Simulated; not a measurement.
# Ge4Mg2Pt4, PBE: a self-consistent calculation at fixed positions

Program: an electronic-structure code (development build), plane waves with its own PAW datasets. The cell is a known structure type with other elements put in, then strained and with its atoms displaced. It was generated, and needn't be a real material.

## Input

Lengths are in Å, energies in eV and positions fractional. Keys for the starting density, mixing and convergence are left out.

```yaml
crystal:
  lattice:
    - [6.593144, -0.04223, -0.064106]
    - [-0.04223, 6.427969, -0.037822]
    - [-0.037654, -0.022216, 3.79092]
  atoms:
    - { symbol: Ge, position: [0.123076, 0.628504, 0.451119] }
    - { symbol: Ge, position: [0.382009, 0.097419, 0.496921] }
    - { symbol: Ge, position: [0.871116, 0.388273, 0.45761] }
    - { symbol: Ge, position: [0.603169, 0.871323, 0.496205] }
    - { symbol: Mg, position: [0.987998, 0.020362, 0.502449] }
    - { symbol: Mg, position: [0.51564, 0.502084, 0.530789] }
    - { symbol: Pt, position: [0.169292, 0.310166, 0.030691] }
    - { symbol: Pt, position: [0.694429, 0.19935, 0.995559] }
    - { symbol: Pt, position: [0.809114, 0.660677, 0.002892] }
    - { symbol: Pt, position: [0.33266, 0.825434, 0.027304] }
kpoints:
  mp_grid: { grid: [3, 3, 5], shift: [0.0, 0.0, 0.0] }
magnetization:
  spin_polarized: false
scf:
  occupations: { method: fermi_dirac }
  lower_state_search: "off"
hamiltonian:
  pseudopotentials: { kind: paw }
  xc: pbe
basis:
  ecutwfc: 420
```

## Result

- Free energy: -71118.3950 eV per cell, -7111.8395 eV per atom (its zero depends on the PAW datasets)
- Energy extrapolated to zero smearing: -71118.3289 eV per cell
- Valence electrons: 148
- k-points at the start of the run: 23
- Spin: not polarised

Electrons near each atom are the smooth valence density's integral over a sphere (radii in Å: Ge 1.40, Mg 1.40, Pt 1.40). The spheres may overlap, only waves up to 11 Å⁻¹ are summed, and the values aren't ionic charges.

| Atom | Electrons |
|---|---|
| Ge 1 | 13.29 |
| Ge 2 | 13.52 |
| Ge 3 | 13.59 |
| Ge 4 | 13.58 |
| Mg 5 | 9.14 |
| Mg 6 | 9.23 |
| Pt 7 | 16.97 |
| Pt 8 | 17.00 |
| Pt 9 | 17.05 |
| Pt 10 | 17.13 |

Long-wave Fourier components of the smooth valence density, as its integral over the cell times exp(-iG·r), in electrons:

| h k l | d, Å | Re | Im |
|---|---|---|---|
| 1 0 0 | 6.592 | -1.47 | 3.07 |
| 0 1 0 | 6.427 | -1.51 | -0.47 |
| 1 -1 0 | 4.632 | -21.7 | -0.68 |
| 1 1 0 | 4.572 | -16.3 | -12.4 |
| 0 0 1 | 3.790 | -6.31 | -9.64 |
| 1 0 -1 | 3.314 | 6.10 | 6.29 |
| 2 0 0 | 3.296 | -12.0 | 0.51 |
| 0 1 -1 | 3.282 | -3.51 | -5.60 |
| 1 0 1 | 3.258 | -2.32 | -4.30 |
| 0 1 1 | 3.248 | -2.04 | -0.30 |
| 0 2 0 | 3.214 | -11.0 | -1.59 |
| 1 1 -1 | 2.950 | 0.44 | -5.03 |
| 2 -1 0 | 2.949 | 7.86 | 2.16 |
| 1 -1 -1 | 2.941 | -1.73 | -7.04 |

This state isn't known to be the ground state.
